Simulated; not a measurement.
# O6SiSb2, a composed functional: a self-consistent calculation at fixed positions

Program: an electronic-structure code (development build), plane waves with its own PAW datasets. The cell is a crystal's, with a point defect. It was generated, and needn't be a real material.

## Input

Lengths are in Å, energies in eV and positions fractional. Keys for the starting density, mixing and convergence are left out.

```yaml
crystal:
  lattice:
    - [2.523255, 4.368026, 0.012439]
    - [-2.531775, 4.372945, 0.00513]
    - [0.007418, 0.010294, 5.139915]
  atoms:
    - { symbol: O, position: [0.373957, 0.594709, 0.285773] }
    - { symbol: O, position: [0.974025, 0.371846, 0.299181] }
    - { symbol: O, position: [0.625543, 0.995606, 0.310134] }
    - { symbol: O, position: [0.016151, 0.631921, 0.720217] }
    - { symbol: O, position: [0.650563, 0.3534, 0.677878] }
    - { symbol: O, position: [0.359494, 0.023177, 0.734957] }
    - { symbol: Si, position: [0.989023, 0.007172, 0.980084] }
    - { symbol: Sb, position: [0.336606, 0.334984, 0.518357] }
    - { symbol: Sb, position: [0.636236, 0.665305, 0.494918] }
kpoints:
  mp_grid: { grid: [4, 4, 4], shift: [0.0, 0.5, 0.0] }
magnetization:
  spin_polarized: false
scf:
  occupations: { method: fermi_dirac }
  lower_state_search: "off"
hamiltonian:
  pseudopotentials: { kind: paw }
  xc: { exchange: r2scan, correlation: pbe }
basis:
  ecutwfc: 500
```

## Result

- Free energy: -17042.0144 eV per cell, -1893.5572 eV per atom (its zero depends on the PAW datasets)
- Energy extrapolated to zero smearing: -17042.0144 eV per cell
- Valence electrons: 70
- k-points at the start of the run: 32
- Spin: not polarised

Electrons near each atom are the smooth valence density's integral over a sphere (radii in Å: O 0.95, Si 1.40, Sb 1.40). The spheres may overlap, only waves up to 11 Å⁻¹ are summed, and the values aren't ionic charges.

| Atom | Electrons |
|---|---|
| O 1 | 5.95 |
| O 2 | 5.83 |
| O 3 | 5.89 |
| O 4 | 5.82 |
| O 5 | 6.04 |
| O 6 | 5.84 |
| Si 7 | 2.51 |
| Sb 8 | 14.83 |
| Sb 9 | 14.56 |

Long-wave Fourier components of the smooth valence density, as its integral over the cell times exp(-iG·r), in electrons:

| h k l | d, Å | Re | Im |
|---|---|---|---|
| 0 0 1 | 5.140 | -30.2 | 1.24 |
| 0 1 0 | 4.380 | -13.6 | -1.90 |
| 1 0 0 | 4.372 | -14.3 | -0.42 |
| 1 1 0 | 4.370 | -10.3 | 0.24 |
| 1 0 1 | 3.338 | 15.7 | -0.23 |
| 1 1 1 | 3.336 | 6.81 | -0.99 |
| 0 1 -1 | 3.334 | 10.9 | 0.16 |
| 0 1 1 | 3.333 | 13.4 | 2.61 |
| 1 1 -1 | 3.323 | 9.77 | 1.22 |
| 1 0 -1 | 3.323 | 10.9 | -1.82 |
| 0 0 2 | 2.570 | -4.26 | 0.28 |
| 1 -1 0 | 2.527 | 4.06 | 0.68 |
| 1 2 0 | 2.526 | 1.32 | 0.08 |
| 2 1 0 | 2.522 | 6.70 | 2.34 |

This state isn't known to be the ground state.
